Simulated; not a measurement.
# Ni, r2SCAN: a self-consistent calculation at fixed positions

Program: an electronic-structure code (development build), plane waves with its own PAW datasets. The system is an isolated atom, molecule or cluster in a periodic box.

## Input

Lengths are in Å, energies in eV and positions fractional. Keys for the starting density, mixing and convergence are left out.

```yaml
crystal:
  lattice:
    - [10.144086, 0.0, 0.0]
    - [0.0, 11.669001, 0.0]
    - [0.0, 0.0, 11.986573]
  atoms:
    - { symbol: Ni, position: [0.775532, 0.608409, 0.565962] }
kpoints:
  mp_grid: { grid: [1, 1, 1], shift: [0.0, 0.0, 0.0] }
magnetization:
  spin_polarized: false
scf:
  occupations: { method: fermi_dirac }
  lower_state_search: "off"
hamiltonian:
  pseudopotentials: { kind: paw }
  xc: r2scan
basis:
  ecutwfc: 500
```

## Result

- Free energy: -5839.4569 eV per cell, -5839.4569 eV per atom (its zero depends on the PAW datasets)
- Energy extrapolated to zero smearing: -5839.2277 eV per cell
- Valence electrons: 18
- k-points at the start of the run: 1
- Spin: not polarised

Electrons near each atom are the smooth valence density's integral over a sphere (radii in Å: Ni 1.38). The spheres may overlap, only waves up to 11 Å⁻¹ are summed, and the values aren't ionic charges.

| Atom | Electrons |
|---|---|
| Ni 1 | 16.84 |

Long-wave Fourier components of the smooth valence density, as its integral over the cell times exp(-iG·r), in electrons:

| h k l | d, Å | Re | Im |
|---|---|---|---|
| 0 0 1 | 11.987 | -16.1 | 7.09 |
| 0 1 0 | 11.669 | -13.7 | 11.1 |
| 1 0 0 | 10.144 | 2.79 | 17.2 |
| 0 1 1 | 8.361 | 7.87 | -15.3 |
| 0 1 -1 | 8.361 | 16.6 | -4.53 |
| 1 0 1 | 7.743 | -9.29 | -14.3 |
| 1 0 -1 | 7.743 | 4.30 | -16.5 |
| 1 1 0 | 7.656 | -12.7 | -11.4 |
| 1 -1 0 | 7.656 | 8.49 | -14.8 |
| 1 1 1 | 6.452 | 15.9 | 5.18 |
| 1 1 -1 | 6.452 | 6.93 | 15.2 |
| 1 -1 1 | 6.452 | -1.78 | 16.6 |
| 1 -1 -1 | 6.452 | -13.5 | 9.93 |
| 0 0 2 | 5.993 | 11.2 | -12.2 |

This state isn't known to be the ground state.
